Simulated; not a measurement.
# Mg4Bi4Ca2, PBE: a self-consistent calculation at fixed positions

Program: an electronic-structure code (development build), plane waves with its own PAW datasets. The cell is a slab in vacuum. It was generated, and needn't be a real material.

## Input

Lengths are in Å, energies in eV and positions fractional. Keys for the starting density, mixing and convergence are left out.

```yaml
crystal:
  lattice:
    - [4.66763, 0.0, 0.0]
    - [-0.012251, 7.532482, 0.0]
    - [0.0, 0.0, 16.487561]
  atoms:
    - { symbol: Mg, position: [0.762314, 0.631968, 0.206183] }
    - { symbol: Mg, position: [0.264468, 0.631936, 0.452237] }
    - { symbol: Mg, position: [0.754111, 0.365575, 0.037994] }
    - { symbol: Mg, position: [0.250314, 0.371896, 0.285469] }
    - { symbol: Bi, position: [0.75084, 0.243013, 0.203528] }
    - { symbol: Bi, position: [0.257433, 0.256118, 0.453172] }
    - { symbol: Bi, position: [0.73368, 0.758325, 0.041637] }
    - { symbol: Bi, position: [0.261111, 0.763972, 0.291008] }
    - { symbol: Ca, position: [0.256366, 0.005907, 0.12046] }
    - { symbol: Ca, position: [0.747356, 0.015537, 0.368906] }
kpoints:
  mp_grid: { grid: [4, 3, 1], shift: [0.0, 0.5, 0.0] }
magnetization:
  spin_polarized: false
scf:
  occupations: { method: fermi_dirac }
  lower_state_search: "off"
hamiltonian:
  pseudopotentials: { kind: paw }
  xc: pbe
basis:
  ecutwfc: 420
```

## Result

- Free energy: -60916.3418 eV per cell, -6091.6342 eV per atom (its zero depends on the PAW datasets)
- Energy extrapolated to zero smearing: -60916.2596 eV per cell
- Valence electrons: 120
- k-points at the start of the run: 7
- Spin: not polarised

Electrons near each atom are the smooth valence density's integral over a sphere (radii in Å: Mg 1.40, Bi 1.40, Ca 1.40). The spheres may overlap, only waves up to 11 Å⁻¹ are summed, and the values aren't ionic charges.

| Atom | Electrons |
|---|---|
| Mg 1 | 8.92 |
| Mg 2 | 8.78 |
| Mg 3 | 8.74 |
| Mg 4 | 8.93 |
| Bi 5 | 13.08 |
| Bi 6 | 12.91 |
| Bi 7 | 12.89 |
| Bi 8 | 13.05 |
| Ca 9 | 8.39 |
| Ca 10 | 8.39 |

Long-wave Fourier components of the smooth valence density, as its integral over the cell times exp(-iG·r), in electrons:

| h k l | d, Å | Re | Im |
|---|---|---|---|
| 0 0 1 | 16.488 | 1.74 | -74.3 |
| 0 0 2 | 8.244 | -0.80 | 0.08 |
| 0 1 0 | 7.532 | -5.50 | -1.20 |
| 0 1 1 | 6.851 | 0.46 | 10.6 |
| 0 1 -1 | 6.851 | 1.91 | 7.63 |
| 0 1 2 | 5.561 | -0.82 | -0.86 |
| 0 1 -2 | 5.561 | -0.98 | 0.32 |
| 0 0 3 | 5.496 | 1.32 | -12.3 |
| 1 0 0 | 4.668 | -2.75 | 0.00 |
| 1 0 1 | 4.491 | -0.11 | 37.8 |
| 1 0 -1 | 4.491 | 1.26 | 35.8 |
| 0 1 3 | 4.440 | 0.90 | 4.96 |
| 0 1 -3 | 4.440 | 2.76 | 23.4 |
| 0 0 4 | 4.122 | 20.7 | 1.21 |

This state isn't known to be the ground state.
